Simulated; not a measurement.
# Ca2Sn2Si2O10, a composed functional: a self-consistent calculation at fixed positions

Program: an electronic-structure code (development build), plane waves with its own PAW datasets. The cell matches entry 9006651 of the Crystallography Open Database, at 1.021 times its volume per atom.

## Input

Lengths are in Å, energies in eV and positions fractional. Keys for the starting density, mixing and convergence are left out.

```yaml
crystal:
  lattice:
    - [-7.20622043, 0.0, 0.0]
    - [-1.3307138, -4.46864214, 3.07803092]
    - [-1.3307138, 4.46864214, 3.07803092]
  atoms:
    - { symbol: Ca, position: [0.75, 0.83732, 0.16268] }
    - { symbol: Ca, position: [0.25, 0.16268, 0.83732] }
    - { symbol: Sn, position: [0.5, 0.5, 0.5] }
    - { symbol: Sn, position: [0.0, 0.5, 0.5] }
    - { symbol: Si, position: [0.25, 0.8181, 0.1819] }
    - { symbol: Si, position: [0.75, 0.1819, 0.8181] }
    - { symbol: O, position: [0.25, 0.4131, 0.5869] }
    - { symbol: O, position: [0.75, 0.5869, 0.4131] }
    - { symbol: O, position: [0.0868, 0.1073, 0.2429] }
    - { symbol: O, position: [0.4132, 0.7571, 0.8927] }
    - { symbol: O, position: [0.9132, 0.8927, 0.7571] }
    - { symbol: O, position: [0.5868, 0.2429, 0.1073] }
    - { symbol: O, position: [0.6282, 0.16875, 0.59325] }
    - { symbol: O, position: [0.8718, 0.40675, 0.83125] }
    - { symbol: O, position: [0.3718, 0.83125, 0.40675] }
    - { symbol: O, position: [0.1282, 0.59325, 0.16875] }
kpoints:
  mp_grid: { grid: [3, 4, 4], shift: [0.5, 0.0, 0.0] }
magnetization:
  spin_polarized: false
scf:
  occupations: { method: fermi_dirac }
  lower_state_search: "off"
hamiltonian:
  pseudopotentials: { kind: paw }
  xc:
    exchange: { pbe: { weight: 1.0, kappa: 0.516, mu: 0.2414 } }
    correlation: pbe
basis:
  ecutwfc: 420
```

## Result

- Free energy: -22658.0802 eV per cell, -1416.1300 eV per atom (its zero depends on the PAW datasets)
- Energy extrapolated to zero smearing: -22658.0802 eV per cell
- Valence electrons: 116
- k-points at the start of the run: 17
- Spin: not polarised

Electrons near each atom are the smooth valence density's integral over a sphere (radii in Å: Ca 1.40, Sn 1.40, Si 1.40, O 0.95). The spheres may overlap, only waves up to 11 Å⁻¹ are summed, and the values aren't ionic charges.

| Atom | Electrons |
|---|---|
| Ca 1 | 8.54 |
| Ca 2 | 8.54 |
| Sn 3 | 12.77 |
| Sn 4 | 12.77 |
| Si 5 | 6.61 |
| Si 6 | 6.61 |
| O 7 | 5.80 |
| O 8 | 5.80 |
| O 9 | 5.83 |
| O 10 | 5.83 |
| O 11 | 5.83 |
| O 12 | 5.83 |
| O 13 | 5.80 |
| O 14 | 5.80 |
| O 15 | 5.80 |
| O 16 | 5.80 |

Long-wave Fourier components of the smooth valence density, as its integral over the cell times exp(-iG·r), in electrons:

| h k l | d, Å | Re | Im |
|---|---|---|---|
| 0 0 1 | 5.070 | -16.1 | 0.00 |
| 0 1 0 | 5.070 | -16.1 | 0.00 |
| 1 0 1 | 4.864 | 4.43 | 0.00 |
| 1 1 0 | 4.864 | -4.43 | 0.00 |
| 0 1 -1 | 4.469 | 11.5 | 0.00 |
| 1 1 -1 | 3.703 | 0.89 | 0.00 |
| 1 -1 1 | 3.703 | -0.89 | 0.00 |
| 1 0 -1 | 3.508 | 1.36 | 0.00 |
| 1 -1 0 | 3.508 | -1.36 | 0.00 |
| 2 0 1 | 3.309 | -29.4 | 0.00 |
| 2 1 0 | 3.309 | -29.4 | 0.00 |
| 2 0 0 | 3.307 | 1.10 | 0.00 |
| 0 1 1 | 3.078 | 29.6 | 0.00 |
| 2 1 1 | 2.899 | -5.92 | 0.00 |

This state isn't known to be the ground state.
